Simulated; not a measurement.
# FSi, PBE: a self-consistent calculation at fixed positions

Program: an electronic-structure code (development build), plane waves with its own PAW datasets. The system is an isolated atom, molecule or cluster in a periodic box.

## Input

Lengths are in Å, energies in eV and positions fractional. Keys for the starting density, mixing and convergence are left out.

```yaml
crystal:
  lattice:
    - [10.912813, 0.0, 0.0]
    - [0.0, 10.912813, 0.0]
    - [0.0, 0.0, 10.912813]
  atoms:
    - { symbol: F, position: [0.5, 0.5, 0.415918049], spin: 0.5 }
    - { symbol: Si, position: [0.5, 0.5, 0.584081951], spin: 0.5 }
kpoints:
  mp_grid: { grid: [1, 1, 1], shift: [0.0, 0.0, 0.0] }
magnetization:
  spin_polarized: true
scf:
  occupations: { method: fermi_dirac }
hamiltonian:
  pseudopotentials: { kind: paw }
  xc: pbe
basis:
  ecutwfc: 420
```

## Result

- Free energy: -1441.7205 eV per cell, -720.8602 eV per atom (its zero depends on the PAW datasets)
- Energy extrapolated to zero smearing: -1441.6511 eV per cell
- Valence electrons: 11
- k-points at the start of the run: 1
- Spin: collinear
- Total spin moment of the cell: about 1.0 μB

Electrons near each atom are the smooth valence density's integral over a sphere (radii in Å: F 0.96, Si 1.40). The spheres may overlap, only waves up to 11 Å⁻¹ are summed, and the values aren't ionic charges. The spin moments are the program's own, from other spheres that don't overlap.

| Atom | Electrons | Spin moment, μB |
|---|---|---|
| F 1 | 6.64 | 0.03 |
| Si 2 | 2.96 | 0.13 |

Long-wave Fourier components of the smooth valence density, as its integral over the cell times exp(-iG·r), in electrons:

| h k l | d, Å | Re | Im |
|---|---|---|---|
| 0 0 1 | 10.913 | -9.00 | -1.85 |
| 0 1 0 | 10.913 | -10.5 | 0.00 |
| 1 0 0 | 10.913 | -10.5 | 0.00 |
| 0 1 1 | 7.716 | 8.58 | 1.94 |
| 0 1 -1 | 7.716 | 8.58 | -1.94 |
| 1 0 1 | 7.716 | 8.58 | 1.94 |
| 1 0 -1 | 7.716 | 8.58 | -1.94 |
| 1 1 0 | 7.716 | 9.96 | 0.00 |
| 1 -1 0 | 7.716 | 9.96 | 0.00 |
| 1 1 1 | 6.301 | -8.19 | -2.02 |
| 1 1 -1 | 6.301 | -8.19 | 2.02 |
| 1 -1 1 | 6.301 | -8.19 | -2.02 |
| 1 -1 -1 | 6.301 | -8.19 | 2.02 |
| 0 0 2 | 5.456 | 4.35 | 3.58 |

This state isn't known to be the ground state.
